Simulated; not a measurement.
# Cd2Te2N2, PBE: a self-consistent calculation at fixed positions

Program: an electronic-structure code (development build), plane waves with its own PAW datasets. The cell is disordered. It was generated, and needn't be a real material.

## Input

Lengths are in Å, energies in eV and positions fractional. Keys for the starting density, mixing and convergence are left out.

```yaml
crystal:
  lattice:
    - [5.496125, 0.00153, 0.251549]
    - [0.12668, 4.306308, 0.176383]
    - [1.129832, 0.300447, 5.589302]
  atoms:
    - { symbol: Cd, position: [0.849835, 0.275223, 0.167894] }
    - { symbol: Cd, position: [0.814109, 0.126278, 0.678319] }
    - { symbol: Te, position: [0.204711, 0.798093, 0.920727] }
    - { symbol: Te, position: [0.330858, 0.941886, 0.388361] }
    - { symbol: "N", position: [0.422805, 0.286896, 0.993461] }
    - { symbol: "N", position: [0.622708, 0.738099, 0.026759] }
kpoints:
  mp_grid: { grid: [4, 4, 3], shift: [0.0, 0.5, 0.5] }
magnetization:
  spin_polarized: false
scf:
  occupations: { method: fermi_dirac }
  lower_state_search: "off"
hamiltonian:
  pseudopotentials: { kind: paw }
  xc: pbe
basis:
  ecutwfc: 420
```

## Result

- Free energy: -31229.8469 eV per cell, -5204.9745 eV per atom (its zero depends on the PAW datasets)
- Energy extrapolated to zero smearing: -31229.8023 eV per cell
- Valence electrons: 82
- k-points at the start of the run: 24
- Spin: not polarised

Electrons near each atom are the smooth valence density's integral over a sphere (radii in Å: Cd 1.40, Te 1.40, N 1.02). The spheres may overlap, only waves up to 11 Å⁻¹ are summed, and the values aren't ionic charges.

| Atom | Electrons |
|---|---|
| Cd 1 | 18.66 |
| Cd 2 | 18.64 |
| Te 3 | 13.97 |
| Te 4 | 13.94 |
| N 5 | 4.39 |
| N 6 | 4.41 |

Long-wave Fourier components of the smooth valence density, as its integral over the cell times exp(-iG·r), in electrons:

| h k l | d, Å | Re | Im |
|---|---|---|---|
| 0 0 1 | 5.516 | 11.4 | -2.28 |
| 1 0 0 | 5.338 | 7.16 | 6.92 |
| 1 0 1 | 4.401 | 0.05 | 1.98 |
| 0 1 0 | 4.291 | 22.2 | -11.8 |
| 0 1 1 | 3.552 | -16.5 | 10.0 |
| 1 0 -1 | 3.444 | 4.71 | -3.56 |
| 1 1 0 | 3.357 | 29.1 | -14.4 |
| 1 -1 0 | 3.331 | -29.3 | 7.25 |
| 0 1 -1 | 3.243 | -6.44 | -3.08 |
| 1 1 1 | 3.205 | -14.2 | 9.97 |
| 1 -1 1 | 2.955 | -7.09 | 3.63 |
| 1 -1 -1 | 2.759 | 6.00 | -8.62 |
| 0 0 2 | 2.758 | -2.27 | -5.74 |
| 1 0 2 | 2.733 | 21.9 | -29.3 |

This state isn't known to be the ground state.
